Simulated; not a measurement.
# Co, r2SCAN +U: a self-consistent calculation at fixed positions

Program: an electronic-structure code (development build), plane waves with its own PAW datasets. The cell is a known structure type with other elements put in, at an estimated volume. It was generated, and needn't be a real material.

## Input

Lengths are in Å, energies in eV and positions fractional. Keys for the starting density, mixing and convergence are left out.

```yaml
crystal:
  lattice:
    - [0.0, 1.791929, 1.791929]
    - [1.791929, 0.0, 1.791929]
    - [1.791929, 1.791929, 0.0]
  atoms:
    - { symbol: Co, position: [0.0, 0.0, 0.0] }
kpoints:
  mp_grid: { grid: [8, 8, 8], shift: [0.0, 0.0, 0.0] }
magnetization:
  spin_polarized: false
scf:
  occupations: { method: gaussian, width: 0.0796 }
  lower_state_search: "off"
hamiltonian:
  pseudopotentials: { kind: paw }
  xc: r2scan
  hubbard:
    projectors: all-electron-ortho-atomic
    sites: [{ species: Co, l: d, u_eff: 4.26 }]
basis:
  ecutwfc: 500
```

## Result

- Free energy: -5127.5433 eV per cell, -5127.5433 eV per atom (its zero depends on the PAW datasets)
- Energy extrapolated to zero smearing: -5127.5387 eV per cell
- Valence electrons: 17
- k-points at the start of the run: 29
- Spin: not polarised

Electrons near each atom are the smooth valence density's integral over a sphere (radii in Å: Co 1.39). The spheres may overlap, only waves up to 11 Å⁻¹ are summed, and the values aren't ionic charges.

| Atom | Electrons |
|---|---|
| Co 1 | 16.85 |

Eigenvalues of the Hubbard occupation matrices (for one spin):

- Co 1 3d: 0.69 0.69 0.69 0.94 0.94

Long-wave Fourier components of the smooth valence density, as its integral over the cell times exp(-iG·r), in electrons:

| h k l | d, Å | Re | Im |
|---|---|---|---|
| 0 0 1 | 2.069 | 9.84 | 0.00 |
| 0 1 0 | 2.069 | 9.84 | 0.00 |
| 1 0 0 | 2.069 | 9.84 | 0.00 |
| 1 1 1 | 2.069 | 9.84 | 0.00 |
| 0 1 1 | 1.792 | 8.67 | 0.00 |
| 1 0 1 | 1.792 | 8.67 | 0.00 |
| 1 1 0 | 1.792 | 8.67 | 0.00 |
| 0 1 -1 | 1.267 | 5.57 | 0.00 |
| 1 0 -1 | 1.267 | 5.57 | 0.00 |
| 1 1 2 | 1.267 | 5.57 | 0.00 |
| 1 2 1 | 1.267 | 5.57 | 0.00 |
| 1 -1 0 | 1.267 | 5.57 | 0.00 |
| 2 1 1 | 1.267 | 5.57 | 0.00 |
| 0 1 2 | 1.081 | 4.17 | 0.00 |

A later search on this cell and these settings reached a state 47 meV per atom lower, so the state above isn't the ground state.
